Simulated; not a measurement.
# S6Mn2La2, PBE: a self-consistent calculation at fixed positions

Program: an electronic-structure code (development build), plane waves with its own PAW datasets. The cell is a known structure type with other elements put in, then strained and with its atoms displaced. It was generated, and needn't be a real material.

## Input

Lengths are in Å, energies in eV and positions fractional. Keys for the starting density, mixing and convergence are left out.

```yaml
crystal:
  lattice:
    - [3.760048, 0.025241, -0.048967]
    - [1.839235, -6.148401, 0.083727]
    - [0.113953, 0.15583, -8.697485]
  atoms:
    - { symbol: S, position: [0.043734, 0.812407, 0.725837] }
    - { symbol: S, position: [0.936246, 0.156779, 0.270708] }
    - { symbol: Mn, position: [0.039479, 0.996405, 0.002187] }
    - { symbol: Mn, position: [0.989424, 0.977151, 0.498065] }
    - { symbol: La, position: [0.743162, 0.493099, 0.749223] }
    - { symbol: La, position: [0.257274, 0.513518, 0.244139] }
    - { symbol: S, position: [0.362518, 0.299431, 0.929406] }
    - { symbol: S, position: [0.625792, 0.695347, 0.421459] }
    - { symbol: S, position: [0.638322, 0.725219, 0.07044] }
    - { symbol: S, position: [0.34476, 0.297748, 0.560593] }
kpoints:
  mp_grid: { grid: [5, 3, 2], shift: [0.0, 0.5, 0.0] }
magnetization:
  spin_polarized: false
scf:
  occupations: { method: fermi_dirac }
  lower_state_search: "off"
hamiltonian:
  pseudopotentials: { kind: paw }
  xc: pbe
basis:
  ecutwfc: 420
```

## Result

- Free energy: -25718.2371 eV per cell, -2571.8237 eV per atom (its zero depends on the PAW datasets)
- Energy extrapolated to zero smearing: -25717.9974 eV per cell
- Valence electrons: 88
- k-points at the start of the run: 16
- Spin: not polarised

Electrons near each atom are the smooth valence density's integral over a sphere (radii in Å: S 1.32, Mn 1.40, La 1.40). The spheres may overlap, only waves up to 11 Å⁻¹ are summed, and the values aren't ionic charges.

| Atom | Electrons |
|---|---|
| S 1 | 5.44 |
| S 2 | 5.34 |
| Mn 3 | 14.01 |
| Mn 4 | 14.30 |
| La 5 | 8.39 |
| La 6 | 8.37 |
| S 7 | 5.35 |
| S 8 | 5.40 |
| S 9 | 5.34 |
| S 10 | 5.32 |

Long-wave Fourier components of the smooth valence density, as its integral over the cell times exp(-iG·r), in electrons:

| h k l | d, Å | Re | Im |
|---|---|---|---|
| 0 0 1 | 8.691 | -1.26 | -0.91 |
| 0 1 0 | 6.158 | 9.47 | 3.12 |
| 0 1 -1 | 5.110 | -0.48 | -0.03 |
| 0 1 1 | 4.943 | 0.49 | -2.47 |
| 0 0 2 | 4.346 | 14.0 | -0.16 |
| 0 1 -2 | 3.611 | 25.8 | 1.07 |
| 1 0 0 | 3.608 | 19.5 | -2.09 |
| 1 1 0 | 3.583 | 20.6 | 0.55 |
| 0 1 2 | 3.493 | 28.9 | 0.69 |
| 1 0 1 | 3.374 | -4.75 | -2.98 |
| 1 1 1 | 3.329 | -0.09 | -5.32 |
| 1 1 -1 | 3.296 | -1.82 | -3.11 |
| 1 0 -1 | 3.292 | 2.10 | -3.42 |
| 0 2 0 | 3.079 | 16.7 | 3.12 |

This state isn't known to be the ground state.
